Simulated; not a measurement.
# Si3BiO6, RPBE: a self-consistent calculation at fixed positions

Program: an electronic-structure code (development build), plane waves with its own PAW datasets. The cell is a known structure type with other elements put in, at an estimated volume. It was generated, and needn't be a real material.

## Input

Lengths are in Å, energies in eV and positions fractional. Keys for the starting density, mixing and convergence are left out.

```yaml
crystal:
  lattice:
    - [3.827878, 2.685862, 0.0]
    - [3.827878, -2.685862, 0.0]
    - [1.885236, 0.0, -6.743059]
  atoms:
    - { symbol: Si, position: [0.709, 0.291, 0.5] }
    - { symbol: Si, position: [0.308, 0.196, 0.306] }
    - { symbol: Si, position: [0.804, 0.692, 0.694] }
    - { symbol: Bi, position: [0.0, 0.0, 0.0] }
    - { symbol: O, position: [0.395, 0.313, 0.451] }
    - { symbol: O, position: [0.687, 0.605, 0.549] }
    - { symbol: O, position: [0.498, 0.086, 0.124] }
    - { symbol: O, position: [0.914, 0.502, 0.876] }
    - { symbol: O, position: [0.793, 0.023, 0.684] }
    - { symbol: O, position: [0.977, 0.207, 0.316] }
kpoints:
  mp_grid: { grid: [4, 4, 3], shift: [0.5, 0.5, 0.0] }
magnetization:
  spin_polarized: false
scf:
  occupations: { method: fermi_dirac }
  lower_state_search: "off"
hamiltonian:
  pseudopotentials: { kind: paw }
  xc: rpbe
basis:
  ecutwfc: 420
```

## Result

- Free energy: -17739.9319 eV per cell, -1773.9932 eV per atom (its zero depends on the PAW datasets)
- Energy extrapolated to zero smearing: -17739.8698 eV per cell
- Valence electrons: 63
- k-points at the start of the run: 16
- Spin: not polarised

Electrons near each atom are the smooth valence density's integral over a sphere (radii in Å: Si 1.40, Bi 1.40, O 0.95). The spheres may overlap, only waves up to 11 Å⁻¹ are summed, and the values aren't ionic charges.

| Atom | Electrons |
|---|---|
| Si 1 | 8.30 |
| Si 2 | 8.50 |
| Si 3 | 8.50 |
| Bi 4 | 12.72 |
| O 5 | 6.18 |
| O 6 | 6.18 |
| O 7 | 5.92 |
| O 8 | 5.92 |
| O 9 | 6.10 |
| O 10 | 6.10 |

Long-wave Fourier components of the smooth valence density, as its integral over the cell times exp(-iG·r), in electrons:

| h k l | d, Å | Re | Im |
|---|---|---|---|
| 0 0 1 | 6.743 | 0.77 | 0.00 |
| 0 1 0 | 4.342 | 9.75 | -11.8 |
| 1 0 0 | 4.342 | 9.75 | 11.8 |
| 0 1 1 | 3.946 | 1.90 | -1.41 |
| 1 0 1 | 3.946 | 1.90 | 1.41 |
| 1 1 0 | 3.687 | 0.70 | 0.00 |
| 1 1 1 | 3.678 | 2.11 | 0.00 |
| 0 1 -1 | 3.412 | 21.5 | 7.71 |
| 1 0 -1 | 3.412 | 21.5 | -7.71 |
| 0 0 2 | 3.372 | 9.32 | 0.00 |
| 1 1 -1 | 2.921 | 4.10 | 0.00 |
| 1 1 2 | 2.908 | 11.0 | 0.00 |
| 0 1 2 | 2.894 | 4.61 | -7.90 |
| 1 0 2 | 2.894 | 4.61 | 7.90 |

This state isn't known to be the ground state.
